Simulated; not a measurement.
# SBeO4, a composed functional: a self-consistent calculation at fixed positions

Program: an electronic-structure code (development build), plane waves with its own PAW datasets. The cell is strained, with displaced atoms. It was generated, and needn't be a real material.

## Input

Lengths are in Å, energies in eV and positions fractional. Keys for the starting density, mixing and convergence are left out.

```yaml
crystal:
  lattice:
    - [0.031078, 4.423067, -0.001254]
    - [4.552578, 0.031078, -0.055314]
    - [2.33433, 2.228036, -3.455193]
  atoms:
    - { symbol: S, position: [0.016507, 0.961877, 0.03717] }
    - { symbol: Be, position: [0.750519, 0.246429, 0.516403] }
    - { symbol: O, position: [0.3621, 0.997352, 0.760822] }
    - { symbol: O, position: [0.973595, 0.107683, 0.260784] }
    - { symbol: O, position: [0.897806, 0.222677, 0.758093] }
    - { symbol: O, position: [0.747578, 0.61042, 0.264074] }
kpoints:
  mp_grid: { grid: [5, 5, 5], shift: [0.5, 0.5, 0.0] }
magnetization:
  spin_polarized: false
scf:
  occupations: { method: fermi_dirac }
  lower_state_search: "off"
hamiltonian:
  pseudopotentials: { kind: paw }
  xc: { exchange: { rpbe: 0.54, pbe: 0.46 }, correlation: pbesol }
basis:
  ecutwfc: 420
```

## Result

- Free energy: -3278.6524 eV per cell, -546.4421 eV per atom (its zero depends on the PAW datasets)
- Energy extrapolated to zero smearing: -3278.6524 eV per cell
- Valence electrons: 32
- k-points at the start of the run: 63
- Spin: not polarised

Electrons near each atom are the smooth valence density's integral over a sphere (radii in Å: S 1.32, Be 1.31, O 0.95). The spheres may overlap, only waves up to 11 Å⁻¹ are summed, and the values aren't ionic charges.

| Atom | Electrons |
|---|---|
| S 1 | 10.15 |
| Be 2 | 5.95 |
| O 3 | 6.14 |
| O 4 | 6.06 |
| O 5 | 5.97 |
| O 6 | 6.04 |

Long-wave Fourier components of the smooth valence density, as the integral over the cell of the density times exp(-iG·r), in electrons:

| h k l | d, Å | Re | Im |
|---|---|---|---|
| 0 1 1 | 3.835 | 8.63 | 6.31 |
| 0 1 0 | 3.749 | 8.85 | -4.90 |
| 1 0 1 | 3.716 | 8.93 | -6.31 |
| 1 0 0 | 3.715 | 8.65 | 5.50 |
| 0 0 1 | 3.426 | 1.82 | -0.45 |
| 1 1 1 | 3.194 | 2.74 | -0.77 |
| 1 -1 0 | 3.150 | 2.62 | -0.15 |
| 1 1 2 | 2.357 | 1.65 | 9.54 |
| 1 -1 -1 | 2.338 | 1.40 | 8.87 |
| 1 1 0 | 2.316 | 2.68 | -9.86 |
| 1 -1 1 | 2.300 | 0.03 | -9.53 |
| 0 2 1 | 2.276 | -4.55 | -0.46 |
| 2 0 1 | 2.211 | -4.37 | 0.44 |
| 0 1 2 | 2.062 | -2.81 | 3.17 |

This state isn't known to be the ground state.
